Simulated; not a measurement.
# Tb4Pt4Re4, r2SCAN: a self-consistent calculation at fixed positions

Program: an electronic-structure code (development build), plane waves with its own PAW datasets. The cell is a known structure type with other elements put in, at an estimated volume. It was generated, and needn't be a real material.

## Input

Lengths are in Å, energies in eV and positions fractional. Keys for the starting density, mixing and convergence are left out.

```yaml
crystal:
  lattice:
    - [6.776087, 0.0, 0.0]
    - [0.0, 4.328155, 0.0]
    - [0.0, 0.0, 7.498266]
  atoms:
    - { symbol: Tb, position: [0.975, 0.25, 0.697] }
    - { symbol: Tb, position: [0.525, 0.75, 0.197] }
    - { symbol: Tb, position: [0.475, 0.25, 0.803] }
    - { symbol: Tb, position: [0.025, 0.75, 0.303] }
    - { symbol: Pt, position: [0.215, 0.25, 0.107] }
    - { symbol: Pt, position: [0.285, 0.75, 0.607] }
    - { symbol: Pt, position: [0.715, 0.25, 0.393] }
    - { symbol: Pt, position: [0.785, 0.75, 0.893] }
    - { symbol: Re, position: [0.327, 0.25, 0.415] }
    - { symbol: Re, position: [0.173, 0.75, 0.915] }
    - { symbol: Re, position: [0.827, 0.25, 0.085] }
    - { symbol: Re, position: [0.673, 0.75, 0.585] }
kpoints:
  mp_grid: { grid: [3, 4, 3], shift: [0.0, 0.0, 0.5] }
magnetization:
  spin_polarized: false
scf:
  occupations: { method: fermi_dirac }
hamiltonian:
  pseudopotentials: { kind: paw }
  xc: r2scan
basis:
  ecutwfc: 500
```

## Result

- Free energy: -133476.5297 eV per cell, -11123.0441 eV per atom (its zero depends on the PAW datasets)
- Energy extrapolated to zero smearing: -133476.2128 eV per cell
- Valence electrons: 208
- k-points at the start of the run: 19 (the crystal's symmetry wasn't imposed)
- Spin: not polarised

Electrons near each atom are the smooth valence density's integral over a sphere (radii in Å: Tb 1.40, Pt 1.40, Re 1.40). The spheres may overlap, only waves up to 11 Å⁻¹ are summed, and the values aren't ionic charges.

| Atom | Electrons |
|---|---|
| Tb 1 | 17.00 |
| Tb 2 | 17.00 |
| Tb 3 | 17.00 |
| Tb 4 | 17.00 |
| Pt 5 | 17.42 |
| Pt 6 | 17.42 |
| Pt 7 | 17.42 |
| Pt 8 | 17.42 |
| Re 9 | 13.83 |
| Re 10 | 13.83 |
| Re 11 | 13.83 |
| Re 12 | 13.83 |

Long-wave Fourier components of the smooth valence density, as its integral over the cell times exp(-iG·r), in electrons:

| h k l | d, Å | Re | Im |
|---|---|---|---|
| 1 0 1 | 5.027 | 9.24 | 0.00 |
| 1 0 -1 | 5.027 | 9.24 | 0.00 |
| 0 0 2 | 3.749 | -11.5 | 0.00 |
| 0 1 1 | 3.748 | -1.76 | 0.01 |
| 0 1 -1 | 3.748 | 1.76 | -0.01 |
| 2 0 0 | 3.388 | -16.6 | 0.00 |
| 1 0 2 | 3.280 | -11.8 | 0.00 |
| 1 0 -2 | 3.280 | 11.8 | 0.00 |
| 1 1 1 | 3.280 | -10.8 | -0.01 |
| 1 1 -1 | 3.280 | -10.8 | -0.01 |
| 1 -1 1 | 3.280 | 10.8 | -0.01 |
| 1 -1 -1 | 3.280 | 10.8 | -0.01 |
| 2 0 1 | 3.087 | -11.4 | 0.00 |
| 2 0 -1 | 3.087 | 11.4 | 0.00 |

This state isn't known to be the ground state.
